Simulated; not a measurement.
# NbO5Ba2Tb, r2SCAN: a self-consistent calculation at fixed positions

Program: an electronic-structure code (development build), plane waves with its own PAW datasets. The cell is a crystal's, with a point defect. It was generated, and needn't be a real material.

## Input

Lengths are in Å, energies in eV and positions fractional. Keys for the starting density, mixing and convergence are left out.

```yaml
crystal:
  lattice:
    - [-0.009731, 5.964825, 0.004491]
    - [5.955517, -0.009731, -0.061734]
    - [3.016642, 2.974364, -4.237839]
  atoms:
    - { symbol: Nb, position: [0.507346, 0.520376, 0.992966] }
    - { symbol: O, position: [0.274523, 0.760529, 0.994822] }
    - { symbol: O, position: [0.711524, 0.744241, 0.016819] }
    - { symbol: O, position: [0.735776, 0.278097, 0.023926] }
    - { symbol: Ba, position: [0.739349, 0.208994, 0.520881] }
    - { symbol: Ba, position: [0.253744, 0.773914, 0.487135] }
    - { symbol: O, position: [0.293438, 0.261232, 0.469113] }
    - { symbol: O, position: [0.75234, 0.737022, 0.536043] }
    - { symbol: Tb, position: [0.987528, 0.971542, 0.004861] }
kpoints:
  mp_grid: { grid: [4, 4, 4], shift: [0.0, 0.5, 0.0] }
magnetization:
  spin_polarized: false
scf:
  occupations: { method: fermi_dirac, width: 0.1049 }
  lower_state_search: standard
hamiltonian:
  pseudopotentials: { kind: paw }
  xc: r2scan
basis:
  ecutwfc: 500
```

## Result

- Free energy: -29300.0036 eV per cell, -3255.5560 eV per atom (its zero depends on the PAW datasets)
- Energy extrapolated to zero smearing: -29299.9276 eV per cell
- Valence electrons: 82
- k-points at the start of the run: 32
- Spin: not polarised

Electrons near each atom are the smooth valence density's integral over a sphere (radii in Å: Nb 1.40, O 0.95, Ba 1.40, Tb 1.40). The spheres may overlap, only waves up to 11 Å⁻¹ are summed, and the values aren't ionic charges.

| Atom | Electrons |
|---|---|
| Nb 1 | 12.02 |
| O 2 | 5.78 |
| O 3 | 5.84 |
| O 4 | 5.72 |
| Ba 5 | 7.40 |
| Ba 6 | 7.38 |
| O 7 | 5.74 |
| O 8 | 5.78 |
| Tb 9 | 17.18 |

Long-wave Fourier components of the smooth valence density, as its integral over the cell times exp(-iG·r), in electrons:

| h k l | d, Å | Re | Im |
|---|---|---|---|
| 0 1 1 | 4.909 | 1.49 | 8.70 |
| 1 0 0 | 4.870 | 0.91 | 7.05 |
| 1 0 1 | 4.863 | 2.84 | 6.28 |
| 0 1 0 | 4.814 | 6.32 | 9.37 |
| 1 -1 0 | 4.221 | 17.5 | -1.77 |
| 0 0 1 | 4.208 | 17.7 | -0.81 |
| 1 1 1 | 4.207 | 27.4 | -3.28 |
| 1 -1 -1 | 3.004 | 12.1 | 0.72 |
| 1 1 2 | 2.996 | 20.1 | 0.69 |
| 2 0 1 | 2.982 | 20.2 | -2.04 |
| 0 2 1 | 2.977 | 19.8 | 5.69 |
| 1 -1 1 | 2.957 | 11.1 | 0.60 |
| 1 1 0 | 2.955 | 19.6 | 0.88 |
| 0 1 2 | 2.559 | 6.13 | 5.73 |

This state isn't known to be the ground state.
